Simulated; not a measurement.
# C2Li2, a composed functional: a self-consistent calculation at fixed positions

Program: an electronic-structure code (development build), plane waves with its own PAW datasets. The cell matches entry 1521871 of the Crystallography Open Database, at 1.019 times its volume per atom.

## Input

Lengths are in Å, energies in eV and positions fractional. Keys for the starting density, mixing and convergence are left out.

```yaml
crystal:
  lattice:
    - [-1.837336, 2.430596, 2.734069]
    - [3.674672, 0.0, 0.0]
    - [1.837336, 2.430596, -2.734069]
  atoms:
    - { symbol: C, position: [0.1269, 0.0, 0.1269] }
    - { symbol: C, position: [0.8731, 0.0, 0.8731] }
    - { symbol: Li, position: [0.736, 0.236, 0.264] }
    - { symbol: Li, position: [0.264, 0.764, 0.736] }
kpoints:
  mp_grid: { grid: [5, 6, 5], shift: [0.0, 0.5, 0.0] }
magnetization:
  spin_polarized: false
scf:
  occupations: { method: fermi_dirac }
  lower_state_search: "off"
hamiltonian:
  pseudopotentials: { kind: paw }
  xc: { exchange: r2scan, correlation: pbe }
basis:
  ecutwfc: 500
```

## Result

- Free energy: -914.1292 eV per cell, -228.5323 eV per atom (its zero depends on the PAW datasets)
- Energy extrapolated to zero smearing: -914.1292 eV per cell
- Valence electrons: 14
- k-points at the start of the run: 45
- Spin: not polarised

Electrons near each atom are the smooth valence density's integral over a sphere (radii in Å: C 1.06, Li 1.40). The spheres may overlap, only waves up to 11 Å⁻¹ are summed, and the values aren't ionic charges.

| Atom | Electrons |
|---|---|
| C 1 | 4.31 |
| C 2 | 4.31 |
| Li 3 | 2.87 |
| Li 4 | 2.87 |

Long-wave Fourier components of the smooth valence density, as its integral over the cell times exp(-iG·r), in electrons:

| h k l | d, Å | Re | Im |
|---|---|---|---|
| 0 0 1 | 3.633 | 3.54 | 0.00 |
| 1 0 0 | 3.633 | 3.54 | 0.00 |
| 0 1 0 | 3.050 | 5.31 | 0.00 |
| 1 -1 -1 | 3.050 | 5.31 | 0.00 |
| 0 1 1 | 2.931 | -0.49 | 0.00 |
| 1 -1 0 | 2.931 | -0.49 | 0.00 |
| 1 0 -1 | 2.734 | 0.89 | 0.00 |
| 1 0 1 | 2.431 | 3.23 | 0.00 |
| 0 1 -1 | 1.999 | 4.61 | 0.00 |
| 1 1 0 | 1.999 | 4.61 | 0.00 |
| 1 -1 -2 | 1.999 | 4.61 | 0.00 |
| 2 -1 -1 | 1.999 | 4.61 | 0.00 |
| 0 1 2 | 1.901 | 0.24 | 0.00 |
| 1 1 1 | 1.901 | 0.24 | 0.00 |

This state isn't known to be the ground state.
